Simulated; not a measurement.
# Sb3Nb2Cu, PBE: a self-consistent calculation at fixed positions

Program: an electronic-structure code (development build), plane waves with its own PAW datasets. The cell is a known structure type with other elements put in, then strained and with its atoms displaced. It was generated, and needn't be a real material.

## Input

Lengths are in Å, energies in eV and positions fractional. Keys for the starting density, mixing and convergence are left out.

```yaml
crystal:
  lattice:
    - [3.977797, -0.019143, -0.006361]
    - [-0.019143, 4.032496, -0.070439]
    - [-0.014014, -0.155185, 8.73565]
  atoms:
    - { symbol: Sb, position: [0.001205, 0.511131, 0.387944] }
    - { symbol: Sb, position: [0.509747, 0.993727, 0.619035] }
    - { symbol: Nb, position: [0.989038, 0.511596, 0.729109] }
    - { symbol: Nb, position: [0.490803, 0.989796, 0.267416] }
    - { symbol: Sb, position: [0.504123, 0.497758, 0.99898] }
    - { symbol: Cu, position: [0.012368, 0.984513, 0.004946] }
kpoints:
  mp_grid: { grid: [5, 5, 2], shift: [0.5, 0.0, 0.5] }
magnetization:
  spin_polarized: false
scf:
  occupations: { method: gaussian, width: 0.017 }
  lower_state_search: "off"
hamiltonian:
  pseudopotentials: { kind: paw }
  xc: pbe
basis:
  ecutwfc: 420
```

## Result

- Free energy: -35183.2150 eV per cell, -5863.8692 eV per atom (its zero depends on the PAW datasets)
- Energy extrapolated to zero smearing: -35183.2150 eV per cell
- Valence electrons: 90
- k-points at the start of the run: 25
- Spin: not polarised

Electrons near each atom are the smooth valence density's integral over a sphere (radii in Å: Sb 1.40, Nb 1.40, Cu 1.40). The spheres may overlap, only waves up to 11 Å⁻¹ are summed, and the values aren't ionic charges.

| Atom | Electrons |
|---|---|
| Sb 1 | 13.10 |
| Sb 2 | 13.10 |
| Nb 3 | 11.08 |
| Nb 4 | 11.04 |
| Sb 5 | 13.03 |
| Cu 6 | 18.33 |

Long-wave Fourier components of the smooth valence density, as its integral over the cell times exp(-iG·r), in electrons:

| h k l | d, Å | Re | Im |
|---|---|---|---|
| 0 0 1 | 8.732 | 8.59 | -0.06 |
| 0 0 2 | 4.366 | 12.6 | -1.40 |
| 0 1 0 | 4.030 | 5.35 | 3.84 |
| 1 0 0 | 3.978 | 5.42 | -0.29 |
| 0 1 -1 | 3.709 | 5.70 | 3.56 |
| 1 0 -1 | 3.624 | 6.52 | -3.29 |
| 1 0 1 | 3.615 | 3.43 | 0.52 |
| 0 1 1 | 3.611 | 6.07 | -2.58 |
| 0 1 -2 | 3.015 | 4.87 | 15.9 |
| 1 0 -2 | 2.945 | 5.71 | -14.1 |
| 1 0 2 | 2.935 | 7.17 | 12.1 |
| 0 1 2 | 2.911 | 4.64 | -14.5 |
| 0 0 3 | 2.910 | 37.3 | -1.67 |
| 1 -1 0 | 2.845 | -6.99 | -3.36 |

This state isn't known to be the ground state.
